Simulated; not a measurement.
# Ge2K2, a composed functional: a self-consistent calculation at fixed positions

Program: an electronic-structure code (development build), plane waves with its own PAW datasets. The cell is a known structure type with other elements put in, at an estimated volume. It was generated, and needn't be a real material.

## Input

Lengths are in Å, energies in eV and positions fractional. Keys for the starting density, mixing and convergence are left out.

```yaml
crystal:
  lattice:
    - [5.124683, 0.0, 0.0]
    - [2.562342, -6.024639, 0.0]
    - [0.0, 0.0, -4.487717]
  atoms:
    - { symbol: Ge, position: [0.425, 0.15, 0.75] }
    - { symbol: Ge, position: [0.575, 0.85, 0.25] }
    - { symbol: K, position: [0.132, 0.736, 0.75] }
    - { symbol: K, position: [0.868, 0.264, 0.25] }
kpoints:
  mp_grid: { grid: [4, 3, 4], shift: [0.0, 0.5, 0.0] }
magnetization:
  spin_polarized: false
scf:
  occupations: { method: fermi_dirac, width: 0.0102 }
  lower_state_search: "off"
hamiltonian:
  pseudopotentials: { kind: paw }
  xc: { exchange: r2scan, correlation: pbe }
basis:
  ecutwfc: 500
```

## Result

- Free energy: -11689.4728 eV per cell, -2922.3682 eV per atom (its zero depends on the PAW datasets)
- Energy extrapolated to zero smearing: -11689.4714 eV per cell
- Valence electrons: 46
- k-points at the start of the run: 21
- Spin: not polarised

Electrons near each atom are the smooth valence density's integral over a sphere (radii in Å: Ge 1.40, K 1.40). The spheres may overlap, only waves up to 11 Å⁻¹ are summed, and the values aren't ionic charges.

| Atom | Electrons |
|---|---|
| Ge 1 | 12.61 |
| Ge 2 | 12.61 |
| K 3 | 7.82 |
| K 4 | 7.82 |

Long-wave Fourier components of the smooth valence density, as its integral over the cell times exp(-iG·r), in electrons:

| h k l | d, Å | Re | Im |
|---|---|---|---|
| 0 1 0 | 6.025 | 13.6 | 0.00 |
| 1 0 0 | 4.716 | -12.0 | 0.00 |
| 1 1 0 | 4.716 | -12.0 | 0.00 |
| 0 1 1 | 3.599 | 5.62 | 0.00 |
| 0 1 -1 | 3.599 | -5.62 | 0.00 |
| 1 0 1 | 3.251 | 17.2 | 0.00 |
| 1 0 -1 | 3.251 | -17.2 | 0.00 |
| 1 1 1 | 3.251 | -17.2 | 0.00 |
| 1 1 -1 | 3.251 | 17.2 | 0.00 |
| 1 2 0 | 3.161 | -11.4 | 0.00 |
| 1 -1 0 | 3.161 | -11.4 | 0.00 |
| 0 2 0 | 3.012 | -16.0 | 0.00 |
| 1 2 1 | 2.584 | -22.5 | 0.00 |
| 1 2 -1 | 2.584 | 22.5 | 0.00 |

This state isn't known to be the ground state.
